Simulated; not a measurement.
# HfP, a composed functional: a self-consistent calculation at fixed positions

Program: an electronic-structure code (development build), plane waves with its own PAW datasets. The cell is a known structure type with other elements put in, then strained and with its atoms displaced. It was generated, and needn't be a real material.

## Input

Lengths are in Å, energies in eV and positions fractional. Keys for the starting density, mixing and convergence are left out.

```yaml
crystal:
  lattice:
    - [0.035911, 2.453702, 2.47729]
    - [2.516663, 0.051898, 2.461302]
    - [2.540841, 2.461893, 0.02772]
  atoms:
    - { symbol: Hf, position: [0.932572, 0.986588, 0.066903] }
    - { symbol: P, position: [0.573693, 0.438174, 0.540218] }
kpoints:
  mp_grid: { grid: [6, 6, 6], shift: [0.5, 0.5, 0.0] }
magnetization:
  spin_polarized: false
scf:
  occupations: { method: fermi_dirac }
  lower_state_search: "off"
hamiltonian:
  pseudopotentials: { kind: paw }
  xc: { exchange: { rpw86: 0.81, rpbe: 0.19 }, correlation: vwn5 }
basis:
  ecutwfc: 420
```

## Result

- Free energy: -16647.9688 eV per cell, -8323.9844 eV per atom (its zero depends on the PAW datasets)
- Energy extrapolated to zero smearing: -16647.9539 eV per cell
- Valence electrons: 31
- k-points at the start of the run: 108
- Spin: not polarised

Electrons near each atom are the smooth valence density's integral over a sphere (radii in Å: Hf 1.40, P 1.39). The spheres may overlap, only waves up to 11 Å⁻¹ are summed, and the values aren't ionic charges.

| Atom | Electrons |
|---|---|
| Hf 1 | 24.73 |
| P 2 | 5.76 |

Long-wave Fourier components of the smooth valence density, as the integral over the cell of the density times exp(-iG·r), in electrons:

| h k l | d, Å | Re | Im |
|---|---|---|---|
| 1 1 1 | 2.891 | 15.3 | 2.12 |
| 0 0 1 | 2.848 | 13.7 | -6.46 |
| 1 0 0 | 2.836 | 13.8 | 7.77 |
| 0 1 0 | 2.811 | 15.1 | 0.74 |
| 0 1 1 | 2.510 | 15.7 | -4.88 |
| 1 1 0 | 2.455 | 14.2 | 7.19 |
| 1 0 1 | 2.431 | 15.6 | -0.69 |
| 1 1 2 | 1.768 | 9.73 | -3.41 |
| 1 2 1 | 1.759 | 10.1 | 1.73 |
| 1 0 -1 | 1.751 | 6.83 | 7.55 |
| 2 1 1 | 1.743 | 8.81 | 4.85 |
| 1 -1 0 | 1.726 | 9.37 | 3.24 |
| 0 1 -1 | 1.712 | 8.51 | 4.71 |
| 1 2 2 | 1.521 | 8.03 | -1.96 |

This state isn't known to be the ground state.
